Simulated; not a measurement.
# S4Li2Nb2, r2SCAN: a self-consistent calculation at fixed positions

Program: an electronic-structure code (development build), plane waves with its own PAW datasets. The cell is strained, with displaced atoms. It was generated, and needn't be a real material.

## Input

Lengths are in Å, energies in eV and positions fractional. Keys for the starting density, mixing and convergence are left out.

```yaml
crystal:
  lattice:
    - [1.656412, 2.924459, -0.017781]
    - [-1.669083, 2.931775, -0.036226]
    - [0.071432, -0.120755, 12.831461]
  atoms:
    - { symbol: S, position: [0.291215, 0.313458, 0.116394] }
    - { symbol: S, position: [0.680391, 0.672134, 0.632875] }
    - { symbol: S, position: [0.31337, 0.378043, 0.359475] }
    - { symbol: S, position: [0.606115, 0.705579, 0.880022] }
    - { symbol: Li, position: [0.970066, 0.958027, 0.001458] }
    - { symbol: Li, position: [0.090329, 0.922023, 0.498818] }
    - { symbol: Nb, position: [0.927119, 0.039104, 0.230232] }
    - { symbol: Nb, position: [0.017591, 0.950972, 0.721904] }
kpoints:
  mp_grid: { grid: [6, 6, 2], shift: [0.0, 0.5, 0.0] }
magnetization:
  spin_polarized: false
scf:
  occupations: { method: fermi_dirac }
  lower_state_search: "off"
hamiltonian:
  pseudopotentials: { kind: paw }
  xc: r2scan
basis:
  ecutwfc: 500
```

## Result

- Free energy: -13169.7124 eV per cell, -1646.2141 eV per atom (its zero depends on the PAW datasets)
- Energy extrapolated to zero smearing: -13169.6938 eV per cell
- Valence electrons: 56
- k-points at the start of the run: 36
- Spin: not polarised

Electrons near each atom are the smooth valence density's integral over a sphere (radii in Å: S 1.32, Li 1.40, Nb 1.40). The spheres may overlap, only waves up to 11 Å⁻¹ are summed, and the values aren't ionic charges.

| Atom | Electrons |
|---|---|
| S 1 | 5.71 |
| S 2 | 6.07 |
| S 3 | 5.51 |
| S 4 | 5.33 |
| Li 5 | 3.12 |
| Li 6 | 2.85 |
| Nb 7 | 11.52 |
| Nb 8 | 11.77 |

Long-wave Fourier components of the smooth valence density, as the integral over the cell of the density times exp(-iG·r), in electrons:

| h k l | d, Å | Re | Im |
|---|---|---|---|
| 0 0 1 | 12.829 | 0.35 | -0.23 |
| 0 0 2 | 6.415 | -16.5 | -6.51 |
| 0 0 3 | 4.276 | 3.22 | 0.90 |
| 0 0 4 | 3.207 | 4.16 | 7.44 |
| 1 1 0 | 2.928 | 11.0 | 2.90 |
| 0 1 0 | 2.897 | 11.3 | 2.33 |
| 1 0 0 | 2.886 | 10.9 | 0.57 |
| 1 1 -1 | 2.866 | -6.93 | 0.06 |
| 1 1 1 | 2.843 | 4.67 | 0.44 |
| 0 1 -1 | 2.837 | 9.84 | -1.81 |
| 1 0 1 | 2.816 | -3.03 | 0.72 |
| 1 0 -1 | 2.816 | 1.63 | 1.40 |
| 0 1 1 | 2.814 | -8.64 | -0.78 |
| 1 1 -2 | 2.682 | -7.96 | 0.22 |

This state isn't known to be the ground state.
